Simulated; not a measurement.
# Ca2SeAs, PBE: a self-consistent calculation at fixed positions

Program: an electronic-structure code (development build), plane waves with its own PAW datasets. The cell is a known structure type with other elements put in, then strained and with its atoms displaced. It was generated, and needn't be a real material.

## Input

Lengths are in Å, energies in eV and positions fractional. Keys for the starting density, mixing and convergence are left out.

```yaml
crystal:
  lattice:
    - [4.26947, 0.126345, 0.081412]
    - [-2.025317, 3.409814, -0.017546]
    - [-1.958546, 1.140385, 7.195844]
  atoms:
    - { symbol: Ca, position: [0.195714, 0.76942, 0.679066] }
    - { symbol: Ca, position: [0.756107, 0.21249, 0.313178] }
    - { symbol: Se, position: [0.991782, 0.023495, 0.988167] }
    - { symbol: As, position: [0.487361, 0.472705, 0.512835] }
kpoints:
  mp_grid: { grid: [5, 5, 3], shift: [0.5, 0.0, 0.0] }
magnetization:
  spin_polarized: false
scf:
  occupations: { method: fermi_dirac }
  lower_state_search: "off"
hamiltonian:
  pseudopotentials: { kind: paw }
  xc: pbe
basis:
  ecutwfc: 420
```

## Result

- Free energy: -13962.7391 eV per cell, -3490.6848 eV per atom (its zero depends on the PAW datasets)
- Energy extrapolated to zero smearing: -13962.6716 eV per cell
- Valence electrons: 51
- k-points at the start of the run: 38
- Spin: not polarised

Electrons near each atom are the smooth valence density's integral over a sphere (radii in Å: Ca 1.40, Se 1.40, As 1.40). The spheres may overlap, only waves up to 11 Å⁻¹ are summed, and the values aren't ionic charges.

| Atom | Electrons |
|---|---|
| Ca 1 | 8.63 |
| Ca 2 | 8.50 |
| Se 3 | 14.82 |
| As 4 | 14.37 |

Long-wave Fourier components of the smooth valence density, as its integral over the cell times exp(-iG·r), in electrons:

| h k l | d, Å | Re | Im |
|---|---|---|---|
| 0 0 1 | 7.224 | -6.21 | 2.09 |
| 1 0 0 | 3.703 | 3.23 | 0.07 |
| 0 0 2 | 3.612 | 14.7 | -0.45 |
| 1 0 -1 | 3.488 | 10.8 | -0.05 |
| 1 -1 -1 | 3.476 | 1.31 | 1.69 |
| 0 1 0 | 3.418 | 2.99 | -3.49 |
| 1 -1 0 | 3.388 | 11.0 | 0.22 |
| 0 1 1 | 3.314 | 10.6 | -0.82 |
| 1 0 1 | 3.132 | 30.9 | 3.06 |
| 1 -1 -2 | 2.927 | 30.4 | 1.65 |
| 0 1 -1 | 2.906 | 28.9 | 0.44 |
| 1 0 -2 | 2.775 | 7.29 | -2.60 |
| 1 -1 1 | 2.775 | 7.93 | 5.30 |
| 0 1 2 | 2.723 | 7.09 | 0.57 |

This state isn't known to be the ground state.
